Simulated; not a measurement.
# Ti2Ru2, r2SCANh: a self-consistent calculation at fixed positions

Program: an electronic-structure code (development build), plane waves with its own PAW datasets. The cell is strained, with displaced atoms. It was generated, and needn't be a real material.

## Input

Lengths are in Å, energies in eV and positions fractional. Keys for the starting density, mixing and convergence are left out.

```yaml
crystal:
  lattice:
    - [3.058497, -0.023719, -3.075927]
    - [-0.026203, 3.085755, -0.002485]
    - [3.161894, -0.028688, 3.179324]
  atoms:
    - { symbol: Ti, position: [0.013942, 0.472053, 0.499558], spin: 1.0 }
    - { symbol: Ti, position: [0.4852, 0.53906, 0.0347], spin: 1.0 }
    - { symbol: Ru, position: [0.03029, 0.945042, 0.954247], spin: 2.0 }
    - { symbol: Ru, position: [0.544487, 0.094833, 0.511485], spin: 2.0 }
kpoints:
  mp_grid: { grid: [3, 4, 2], shift: [0, 0, 0] }
magnetization:
  spin_polarized: true
scf:
  occupations: { method: fermi_dirac }
hamiltonian:
  pseudopotentials: { kind: paw }
  xc: r2scanh
basis:
  ecutwfc: 500
```

## Result

The hybrid ran on the mesh above. Its free energy and density were then corrected to a 4×6×4 mesh, by adding the change that an r2SCAN run showed between the two meshes.

- Free energy: -16789.9612 eV per cell, -4197.4903 eV per atom (its zero depends on the PAW datasets)
- Valence electrons: 56
- k-points at the start of the run: 14
- Spin: collinear
- Total spin moment of the cell: about 0.0 μB

Electrons near each atom are the smooth valence density's integral over a sphere (radii in Å: Ti 1.40, Ru 1.40). The spheres may overlap, only waves up to 11 Å⁻¹ are summed, and the values aren't ionic charges. The spin moments are the program's own, from other spheres that don't overlap.

| Atom | Electrons | Spin moment, μB |
|---|---|---|
| Ti 1 | 11.25 | -0.01 |
| Ti 2 | 11.15 | -0.02 |
| Ru 3 | 15.38 | 0.01 |
| Ru 4 | 15.38 | 0.00 |

Long-wave Fourier components of the smooth valence density, as the integral over the cell of the density times exp(-iG·r), in electrons:

| h k l | d, Å | Re | Im |
|---|---|---|---|
| 0 0 1 | 4.484 | -0.72 | 2.48 |
| 1 0 0 | 4.337 | 0.27 | -0.58 |
| 1 0 -1 | 3.126 | 4.16 | -8.41 |
| 1 0 1 | 3.109 | 4.57 | -0.93 |
| 0 1 0 | 3.085 | 3.02 | -1.71 |
| 0 1 -1 | 2.557 | 1.03 | 5.92 |
| 1 -1 0 | 2.527 | -0.92 | -2.99 |
| 0 1 1 | 2.526 | 0.72 | 13.7 |
| 1 1 0 | 2.501 | 2.77 | 5.88 |
| 0 0 2 | 2.242 | 22.9 | 0.47 |
| 1 -1 1 | 2.209 | 23.5 | -0.78 |
| 1 1 -1 | 2.197 | 21.9 | -4.87 |
| 1 -1 -1 | 2.195 | 20.3 | -0.94 |
| 1 1 1 | 2.172 | 19.8 | -3.93 |

This state isn't known to be the ground state. The atoms' spin moments are those before the correction to the finer mesh.
